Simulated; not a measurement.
# Ge3Zn3Li3, r2SCAN: a self-consistent calculation at fixed positions

Program: an electronic-structure code (development build), plane waves with its own PAW datasets. The cell is strained, with displaced atoms. It was generated, and needn't be a real material.

## Input

Lengths are in Å, energies in eV and positions fractional. Keys for the starting density, mixing and convergence are left out.

```yaml
crystal:
  lattice:
    - [2.030216, 3.64421, -0.008157]
    - [-2.145139, 3.710561, -0.015574]
    - [0.016238, -0.029997, 9.551722]
  atoms:
    - { symbol: Ge, position: [0.913337, 0.04045, 0.026243] }
    - { symbol: Zn, position: [0.956142, 0.076777, 0.254988] }
    - { symbol: Zn, position: [0.018831, 0.94871, 0.719914] }
    - { symbol: Li, position: [0.26658, 0.412768, 0.485149] }
    - { symbol: Zn, position: [0.648643, 0.671274, 0.974973] }
    - { symbol: Li, position: [0.340665, 0.386137, 0.162967] }
    - { symbol: Li, position: [0.372342, 0.308124, 0.851326] }
    - { symbol: Ge, position: [0.735951, 0.6636, 0.361204] }
    - { symbol: Ge, position: [0.615884, 0.588705, 0.649402] }
kpoints:
  mp_grid: { grid: [5, 5, 2], shift: [0.5, 0.5, 0.5] }
magnetization:
  spin_polarized: false
scf:
  occupations: { method: fermi_dirac, width: 0.0114 }
  lower_state_search: "off"
hamiltonian:
  pseudopotentials: { kind: paw }
  xc: r2scan
basis:
  ecutwfc: 500
```

## Result

- Free energy: -23501.4601 eV per cell, -2611.2733 eV per atom (its zero depends on the PAW datasets)
- Energy extrapolated to zero smearing: -23501.4595 eV per cell
- Valence electrons: 87
- k-points at the start of the run: 25
- Spin: not polarised

Electrons near each atom are the smooth valence density's integral over a sphere (radii in Å: Ge 1.40, Zn 1.40, Li 1.40). The spheres may overlap, only waves up to 11 Å⁻¹ are summed, and the values aren't ionic charges.

| Atom | Electrons |
|---|---|
| Ge 1 | 13.34 |
| Zn 2 | 11.57 |
| Zn 3 | 11.37 |
| Li 4 | 2.82 |
| Zn 5 | 11.40 |
| Li 6 | 2.89 |
| Li 7 | 2.85 |
| Ge 8 | 12.95 |
| Ge 9 | 13.03 |

Long-wave Fourier components of the smooth valence density, as the integral over the cell of the density times exp(-iG·r), in electrons:

| h k l | d, Å | Re | Im |
|---|---|---|---|
| 0 0 1 | 9.552 | 5.82 | -0.45 |
| 0 0 2 | 4.776 | -3.85 | -2.87 |
| 0 1 0 | 3.680 | 4.41 | 14.7 |
| 1 1 0 | 3.676 | 17.0 | -16.2 |
| 1 0 0 | 3.582 | 10.1 | 26.9 |
| 0 1 -1 | 3.441 | 19.2 | -0.84 |
| 1 1 -1 | 3.438 | 6.15 | -1.27 |
| 0 1 1 | 3.427 | 7.04 | -8.99 |
| 1 1 1 | 3.424 | 9.90 | 10.8 |
| 1 0 -1 | 3.354 | 0.35 | 9.99 |
| 1 0 1 | 3.353 | 10.5 | -5.73 |
| 0 0 3 | 3.184 | 34.9 | -1.36 |
| 0 1 -2 | 2.924 | -2.74 | 6.81 |
| 1 1 -2 | 2.922 | -10.7 | 17.0 |

This state isn't known to be the ground state.
